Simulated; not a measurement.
# PdO6H6, PBE: a self-consistent calculation at fixed positions

Program: an electronic-structure code (development build), plane waves with its own PAW datasets. The system is an isolated atom, molecule or cluster in a periodic box.

## Input

Lengths are in Å, energies in eV and positions fractional. Keys for the starting density, mixing and convergence are left out.

```yaml
crystal:
  lattice:
    - [16.407917, 0.0, 0.0]
    - [0.0, 16.407917, 0.0]
    - [0.0, 0.0, 16.407917]
  atoms:
    - { symbol: Pd, position: [0.5, 0.5, 0.5] }
    - { symbol: O, position: [0.625943486, 0.5, 0.5] }
    - { symbol: H, position: [0.650931424, 0.5, 0.553632646] }
    - { symbol: O, position: [0.5, 0.625943486, 0.5] }
    - { symbol: H, position: [0.5, 0.650931424, 0.553632646] }
    - { symbol: O, position: [0.374056514, 0.5, 0.5] }
    - { symbol: H, position: [0.349068576, 0.5, 0.553632646] }
    - { symbol: O, position: [0.5, 0.374056514, 0.5] }
    - { symbol: H, position: [0.5, 0.349068576, 0.553632646] }
    - { symbol: O, position: [0.5, 0.5, 0.625943486] }
    - { symbol: H, position: [0.5, 0.553632646, 0.650931424] }
    - { symbol: O, position: [0.5, 0.5, 0.374056514] }
    - { symbol: H, position: [0.5, 0.553632646, 0.349068576] }
kpoints:
  mp_grid: { grid: [1, 1, 1], shift: [0.0, 0.0, 0.0] }
magnetization:
  spin_polarized: false
scf:
  occupations: { method: fermi_dirac }
  lower_state_search: "off"
hamiltonian:
  pseudopotentials: { kind: paw }
  xc: pbe
total_charge: 1
basis:
  ecutwfc: 420
```

## Result

- Free energy: -10454.4060 eV per cell, -804.1851 eV per atom (its zero depends on the PAW datasets)
- Energy extrapolated to zero smearing: -10454.1718 eV per cell
- Valence electrons: 59
- k-points at the start of the run: 1
- Spin: not polarised

Electrons near each atom are the smooth valence density's integral over a sphere (radii in Å: Pd 1.40, O 0.95, H 0.66). The spheres may overlap, only waves up to 11 Å⁻¹ are summed, and the values aren't ionic charges.

| Atom | Electrons |
|---|---|
| Pd 1 | 17.32 |
| O 2 | 5.61 |
| H 3 | 1.03 |
| O 4 | 5.62 |
| H 5 | 1.03 |
| O 6 | 5.61 |
| H 7 | 1.03 |
| O 8 | 5.60 |
| H 9 | 1.03 |
| O 10 | 5.64 |
| H 11 | 1.03 |
| O 12 | 5.59 |
| H 13 | 1.02 |

Long-wave Fourier components of the smooth valence density, as its integral over the cell times exp(-iG·r), in electrons:

| h k l | d, Å | Re | Im |
|---|---|---|---|
| 0 0 1 | 16.408 | -53.8 | 0.95 |
| 0 1 0 | 16.408 | -53.9 | 0.47 |
| 1 0 0 | 16.408 | -54.0 | 0.00 |
| 0 1 1 | 11.602 | 48.9 | -1.09 |
| 0 1 -1 | 11.602 | 48.9 | 0.47 |
| 1 0 1 | 11.602 | 49.0 | -0.78 |
| 1 0 -1 | 11.602 | 49.0 | 0.78 |
| 1 1 0 | 11.602 | 49.0 | -0.47 |
| 1 -1 0 | 11.602 | 49.0 | 0.47 |
| 1 1 1 | 9.473 | -44.2 | 0.91 |
| 1 1 -1 | 9.473 | -44.2 | -0.30 |
| 1 -1 1 | 9.473 | -44.2 | 0.30 |
| 1 -1 -1 | 9.473 | -44.2 | -0.91 |
| 0 0 2 | 8.204 | 41.6 | -1.68 |

This state isn't known to be the ground state.
